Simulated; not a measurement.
# Ta4Te4Se4Ga, PBE: a self-consistent calculation at fixed positions

Program: an electronic-structure code (development build), plane waves with its own PAW datasets. The cell is strained, with displaced atoms. It was generated, and needn't be a real material.

## Input

Lengths are in Å, energies in eV and positions fractional. Keys for the starting density, mixing and convergence are left out.

```yaml
crystal:
  lattice:
    - [0.137483, 5.574339, 5.528017]
    - [5.551668, 0.135515, 5.529985]
    - [5.42752, 5.452159, 0.259663]
  atoms:
    - { symbol: Ta, position: [0.593574, 0.589566, 0.605117] }
    - { symbol: Ta, position: [0.206039, 0.591558, 0.595341] }
    - { symbol: Ta, position: [0.595543, 0.596008, 0.212512] }
    - { symbol: Ta, position: [0.596788, 0.201986, 0.604413] }
    - { symbol: Te, position: [0.863666, 0.865609, 0.865236] }
    - { symbol: Te, position: [0.420138, 0.857109, 0.855398] }
    - { symbol: Te, position: [0.85739, 0.863374, 0.410766] }
    - { symbol: Te, position: [0.863114, 0.416219, 0.859686] }
    - { symbol: Se, position: [0.364531, 0.358942, 0.362247] }
    - { symbol: Se, position: [0.904178, 0.376343, 0.365656] }
    - { symbol: Se, position: [0.358531, 0.361579, 0.905948] }
    - { symbol: Se, position: [0.367364, 0.900607, 0.367277] }
    - { symbol: Ga, position: [0.004755, 0.002776, 0.991701] }
kpoints:
  mp_grid: { grid: [3, 3, 3], shift: [0.5, 0.0, 0.0] }
magnetization:
  spin_polarized: false
scf:
  occupations: { method: fermi_dirac }
  lower_state_search: "off"
hamiltonian:
  pseudopotentials: { kind: paw }
  xc: pbe
total_charge: 1
basis:
  ecutwfc: 420
```

## Result

- Free energy: -93326.6687 eV per cell, -7178.9745 eV per atom (its zero depends on the PAW datasets)
- Energy extrapolated to zero smearing: -93326.6210 eV per cell
- Valence electrons: 192
- k-points at the start of the run: 14
- Spin: not polarised

Electrons near each atom are the smooth valence density's integral over a sphere (radii in Å: Ta 1.40, Te 1.40, Se 1.40, Ga 1.40). The spheres may overlap, only waves up to 11 Å⁻¹ are summed, and the values aren't ionic charges.

| Atom | Electrons |
|---|---|
| Ta 1 | 11.18 |
| Ta 2 | 11.16 |
| Ta 3 | 11.19 |
| Ta 4 | 11.15 |
| Te 5 | 14.21 |
| Te 6 | 14.22 |
| Te 7 | 14.21 |
| Te 8 | 14.23 |
| Se 9 | 15.03 |
| Se 10 | 15.10 |
| Se 11 | 15.16 |
| Se 12 | 15.10 |
| Ga 13 | 12.11 |

Long-wave Fourier components of the smooth valence density, as its integral over the cell times exp(-iG·r), in electrons:

| h k l | d, Å | Re | Im |
|---|---|---|---|
| 1 1 1 | 6.465 | -12.2 | -6.78 |
| 0 1 0 | 6.254 | -14.4 | 8.07 |
| 1 0 0 | 6.250 | -14.1 | 8.07 |
| 0 0 1 | 6.064 | -13.7 | 9.41 |
| 1 0 1 | 5.441 | 10.6 | 0.01 |
| 0 1 1 | 5.416 | 10.9 | 0.31 |
| 1 1 0 | 5.390 | 7.34 | 0.11 |
| 2 1 1 | 3.923 | 16.1 | 1.42 |
| 1 2 1 | 3.916 | 16.2 | -0.11 |
| 1 1 2 | 3.840 | 15.5 | -0.37 |
| 1 -1 0 | 3.837 | 15.8 | 0.66 |
| 0 1 -1 | 3.741 | 15.4 | -1.41 |
| 1 0 -1 | 3.732 | 16.3 | -0.33 |
| 2 2 1 | 3.343 | 17.0 | -7.21 |

This state isn't known to be the ground state.
